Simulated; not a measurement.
# S3SeLi2Nb2, PBE: a self-consistent calculation at fixed positions

Program: an electronic-structure code (development build), plane waves with its own PAW datasets. The cell is a crystal's, with a point defect. It was generated, and needn't be a real material.

## Input

Lengths are in Å, energies in eV and positions fractional. Keys for the starting density, mixing and convergence are left out.

```yaml
crystal:
  lattice:
    - [1.653048, 2.925139, -0.036664]
    - [-1.636155, 2.915386, -0.003415]
    - [-0.128766, -0.089614, 13.005243]
  atoms:
    - { symbol: S, position: [0.33082, 0.3347, 0.125323] }
    - { symbol: S, position: [0.673977, 0.691932, 0.629866] }
    - { symbol: Se, position: [0.324578, 0.360806, 0.371672] }
    - { symbol: S, position: [0.663443, 0.671729, 0.870333] }
    - { symbol: Li, position: [0.989527, 0.005817, 0.995268] }
    - { symbol: Li, position: [0.004029, 0.990328, 0.503812] }
    - { symbol: Nb, position: [0.039581, 0.998969, 0.247433] }
    - { symbol: Nb, position: [0.983604, 0.023465, 0.750511] }
kpoints:
  mp_grid: { grid: [6, 6, 2], shift: [0.5, 0.5, 0.5] }
magnetization:
  spin_polarized: false
scf:
  occupations: { method: fermi_dirac }
  lower_state_search: "off"
hamiltonian:
  pseudopotentials: { kind: paw }
  xc: pbe
basis:
  ecutwfc: 420
```

## Result

- Free energy: -17698.8760 eV per cell, -2212.3595 eV per atom (its zero depends on the PAW datasets)
- Energy extrapolated to zero smearing: -17698.8754 eV per cell
- Valence electrons: 66
- k-points at the start of the run: 36
- Spin: not polarised

Electrons near each atom are the smooth valence density's integral over a sphere (radii in Å: S 1.32, Se 1.40, Li 1.40, Nb 1.40). The spheres may overlap, only waves up to 11 Å⁻¹ are summed, and the values aren't ionic charges.

| Atom | Electrons |
|---|---|
| S 1 | 5.55 |
| S 2 | 5.57 |
| Se 3 | 15.44 |
| S 4 | 5.58 |
| Li 5 | 2.88 |
| Li 6 | 2.96 |
| Nb 7 | 11.62 |
| Nb 8 | 11.54 |

Long-wave Fourier components of the smooth valence density, as its integral over the cell times exp(-iG·r), in electrons:

| h k l | d, Å | Re | Im |
|---|---|---|---|
| 0 0 1 | 13.002 | -6.50 | -6.84 |
| 0 0 2 | 6.501 | -18.3 | 9.24 |
| 0 0 3 | 4.334 | 6.40 | -5.95 |
| 0 0 4 | 3.251 | -1.84 | -0.52 |
| 1 1 0 | 2.920 | 8.12 | 6.23 |
| 1 0 0 | 2.873 | 7.92 | -8.18 |
| 0 1 0 | 2.859 | 6.33 | -6.64 |
| 1 1 -1 | 2.857 | -7.65 | -7.56 |
| 1 1 1 | 2.841 | 12.3 | -3.40 |
| 1 0 -1 | 2.819 | 15.9 | 2.33 |
| 0 1 1 | 2.798 | -5.54 | 8.12 |
| 1 0 1 | 2.791 | -10.7 | 7.87 |
| 0 1 -1 | 2.786 | 12.9 | -0.40 |
| 1 1 -2 | 2.677 | -0.58 | 4.31 |

This state isn't known to be the ground state.
